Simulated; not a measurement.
# Pb3Nb, r2SCAN: a self-consistent calculation at fixed positions

Program: an electronic-structure code (development build), plane waves with its own PAW datasets. The cell is a known structure type with other elements put in, at an estimated volume. It was generated, and needn't be a real material.

## Input

Lengths are in Å, energies in eV and positions fractional. Keys for the starting density, mixing and convergence are left out.

```yaml
crystal:
  lattice:
    - [4.712299, 0.0, 0.0]
    - [0.0, 4.712299, 0.0]
    - [0.0, 0.0, 4.712299]
  atoms:
    - { symbol: Pb, position: [0.0, 0.5, 0.5] }
    - { symbol: Pb, position: [0.5, 0.0, 0.5] }
    - { symbol: Pb, position: [0.5, 0.5, 0.0] }
    - { symbol: Nb, position: [0.0, 0.0, 0.0] }
kpoints:
  mp_grid: { grid: [4, 4, 4], shift: [0.5, 0.5, 0.5] }
magnetization:
  spin_polarized: false
scf:
  occupations: { method: gaussian, width: 0.0179 }
  lower_state_search: "off"
hamiltonian:
  pseudopotentials: { kind: paw }
  xc: r2scan
basis:
  ecutwfc: 500
```

## Result

- Free energy: -40323.6671 eV per cell, -10080.9168 eV per atom (its zero depends on the PAW datasets)
- Energy extrapolated to zero smearing: -40323.6654 eV per cell
- Valence electrons: 55
- k-points at the start of the run: 4
- Spin: not polarised

Electrons near each atom are the smooth valence density's integral over a sphere (radii in Å: Pb 1.40, Nb 1.40). The spheres may overlap, only waves up to 11 Å⁻¹ are summed, and the values aren't ionic charges.

| Atom | Electrons |
|---|---|
| Pb 1 | 12.07 |
| Pb 2 | 12.07 |
| Pb 3 | 12.07 |
| Nb 4 | 10.99 |

Long-wave Fourier components of the smooth valence density, as its integral over the cell times exp(-iG·r), in electrons:

| h k l | d, Å | Re | Im |
|---|---|---|---|
| 0 0 1 | 4.712 | -0.84 | 0.00 |
| 0 1 0 | 4.712 | -0.84 | 0.00 |
| 1 0 0 | 4.712 | -0.84 | 0.00 |
| 0 1 1 | 3.332 | -0.89 | 0.00 |
| 0 1 -1 | 3.332 | -0.89 | 0.00 |
| 1 0 1 | 3.332 | -0.89 | 0.00 |
| 1 0 -1 | 3.332 | -0.89 | 0.00 |
| 1 1 0 | 3.332 | -0.89 | 0.00 |
| 1 -1 0 | 3.332 | -0.89 | 0.00 |
| 1 1 1 | 2.721 | 26.1 | 0.00 |
| 1 1 -1 | 2.721 | 26.1 | 0.00 |
| 1 -1 1 | 2.721 | 26.1 | 0.00 |
| 1 -1 -1 | 2.721 | 26.1 | 0.00 |
| 0 0 2 | 2.356 | 21.5 | 0.00 |

This state isn't known to be the ground state.
